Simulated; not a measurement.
# CeAs, PBE: a self-consistent calculation at fixed positions

Program: an electronic-structure code (development build), plane waves with its own PAW datasets. The cell matches entry 9008610 of the Crystallography Open Database, at 1.000 times its volume per atom.

## Input

Lengths are in Å, energies in eV and positions fractional. Keys for the starting density, mixing and convergence are left out.

```yaml
crystal:
  lattice:
    - [0.0, 3.030415, 3.030415]
    - [3.030415, 0.0, 3.030415]
    - [3.030415, 3.030415, 0.0]
  atoms:
    - { symbol: Ce, position: [0.0, 0.0, 0.0] }
    - { symbol: As, position: [0.5, 0.5, 0.5] }
kpoints:
  mp_grid: { grid: [5, 5, 5], shift: [0.0, 0.0, 0.0] }
magnetization:
  spin_polarized: false
scf:
  occupations: { method: fermi_dirac }
  lower_state_search: "off"
hamiltonian:
  pseudopotentials: { kind: paw }
  xc: pbe
basis:
  ecutwfc: 420
```

## Result

- Free energy: -11434.6337 eV per cell, -5717.3169 eV per atom (its zero depends on the PAW datasets)
- Energy extrapolated to zero smearing: -11434.5196 eV per cell
- Valence electrons: 27
- k-points at the start of the run: 10
- Spin: not polarised

Electrons near each atom are the smooth valence density's integral over a sphere (radii in Å: Ce 1.40, As 1.40). The spheres may overlap, only waves up to 11 Å⁻¹ are summed, and the values aren't ionic charges.

| Atom | Electrons |
|---|---|
| Ce 1 | 9.27 |
| As 2 | 14.16 |

Long-wave Fourier components of the smooth valence density, as its integral over the cell times exp(-iG·r), in electrons:

| h k l | d, Å | Re | Im |
|---|---|---|---|
| 0 1 0 | 3.499 | -5.39 | 0.00 |
| 1 0 0 | 3.499 | -5.39 | 0.00 |
| 0 0 1 | 3.499 | -5.39 | 0.00 |
| 1 1 1 | 3.499 | -5.39 | 0.00 |
| 0 1 1 | 3.030 | 14.8 | 0.00 |
| 1 0 1 | 3.030 | 14.8 | 0.00 |
| 1 1 0 | 3.030 | 14.8 | 0.00 |
| 1 -1 0 | 2.143 | 9.64 | 0.00 |
| 0 1 -1 | 2.143 | 9.64 | 0.00 |
| 1 0 -1 | 2.143 | 9.64 | 0.00 |
| 1 1 2 | 2.143 | 9.64 | 0.00 |
| 1 2 1 | 2.143 | 9.64 | 0.00 |
| 2 1 1 | 2.143 | 9.64 | 0.00 |
| 1 -1 1 | 1.827 | -5.46 | 0.00 |

This state isn't known to be the ground state.
